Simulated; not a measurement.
# SbCl6Rb2, PBE: a self-consistent calculation at fixed positions

Program: an electronic-structure code (development build), plane waves with its own PAW datasets. The cell is strained, with displaced atoms. It was generated, and needn't be a real material.

## Input

Lengths are in Å, energies in eV and positions fractional. Keys for the starting density, mixing and convergence are left out.

```yaml
crystal:
  lattice:
    - [-0.000843, 5.044316, 5.052728]
    - [5.006105, 0.008947, 5.042938]
    - [5.007638, 5.036059, 0.007415]
  atoms:
    - { symbol: Sb, position: [0.012758, 0.970503, 0.024987] }
    - { symbol: Cl, position: [0.750614, 0.267421, 0.21834] }
    - { symbol: Cl, position: [0.220866, 0.733337, 0.239386] }
    - { symbol: Cl, position: [0.251817, 0.735222, 0.77642] }
    - { symbol: Cl, position: [0.719566, 0.230818, 0.762272] }
    - { symbol: Cl, position: [0.259205, 0.320664, 0.700443] }
    - { symbol: Cl, position: [0.772218, 0.782909, 0.24331] }
    - { symbol: Rb, position: [0.266767, 0.217235, 0.297893] }
    - { symbol: Rb, position: [0.74976, 0.699841, 0.76876] }
kpoints:
  mp_grid: { grid: [3, 3, 3], shift: [0.0, 0.0, 0.0] }
magnetization:
  spin_polarized: false
scf:
  occupations: { method: fermi_dirac, width: 0.0125 }
  lower_state_search: "off"
hamiltonian:
  pseudopotentials: { kind: paw }
  xc: pbe
basis:
  ecutwfc: 420
```

## Result

- Free energy: -19505.8845 eV per cell, -2167.3205 eV per atom (its zero depends on the PAW datasets)
- Energy extrapolated to zero smearing: -19505.8839 eV per cell
- Valence electrons: 75
- k-points at the start of the run: 14
- Spin: not polarised

Electrons near each atom are the smooth valence density's integral over a sphere (radii in Å: Sb 1.40, Cl 1.28, Rb 1.40). The spheres may overlap, only waves up to 11 Å⁻¹ are summed, and the values aren't ionic charges.

| Atom | Electrons |
|---|---|
| Sb 1 | 13.46 |
| Cl 2 | 6.23 |
| Cl 3 | 6.41 |
| Cl 4 | 6.24 |
| Cl 5 | 6.16 |
| Cl 6 | 6.15 |
| Cl 7 | 6.39 |
| Rb 8 | 7.45 |
| Rb 9 | 7.45 |

Long-wave Fourier components of the smooth valence density, as its integral over the cell times exp(-iG·r), in electrons:

| h k l | d, Å | Re | Im |
|---|---|---|---|
| 1 0 0 | 5.814 | 12.1 | -0.96 |
| 1 1 1 | 5.813 | 17.5 | -0.62 |
| 0 0 1 | 5.802 | 12.5 | -1.57 |
| 0 1 0 | 5.799 | 9.06 | 2.18 |
| 1 1 0 | 5.044 | 10.7 | 6.23 |
| 1 0 1 | 5.036 | 9.99 | -0.46 |
| 0 1 1 | 5.007 | 9.87 | -0.86 |
| 2 1 1 | 3.570 | 12.4 | -3.02 |
| 0 1 -1 | 3.558 | 10.6 | 10.7 |
| 1 0 -1 | 3.554 | 11.4 | 6.50 |
| 1 2 1 | 3.553 | 11.2 | 12.0 |
| 1 1 2 | 3.551 | 11.0 | -7.20 |
| 1 -1 0 | 3.550 | 10.1 | -4.44 |
| 2 1 0 | 3.042 | 11.0 | 0.27 |

This state isn't known to be the ground state.
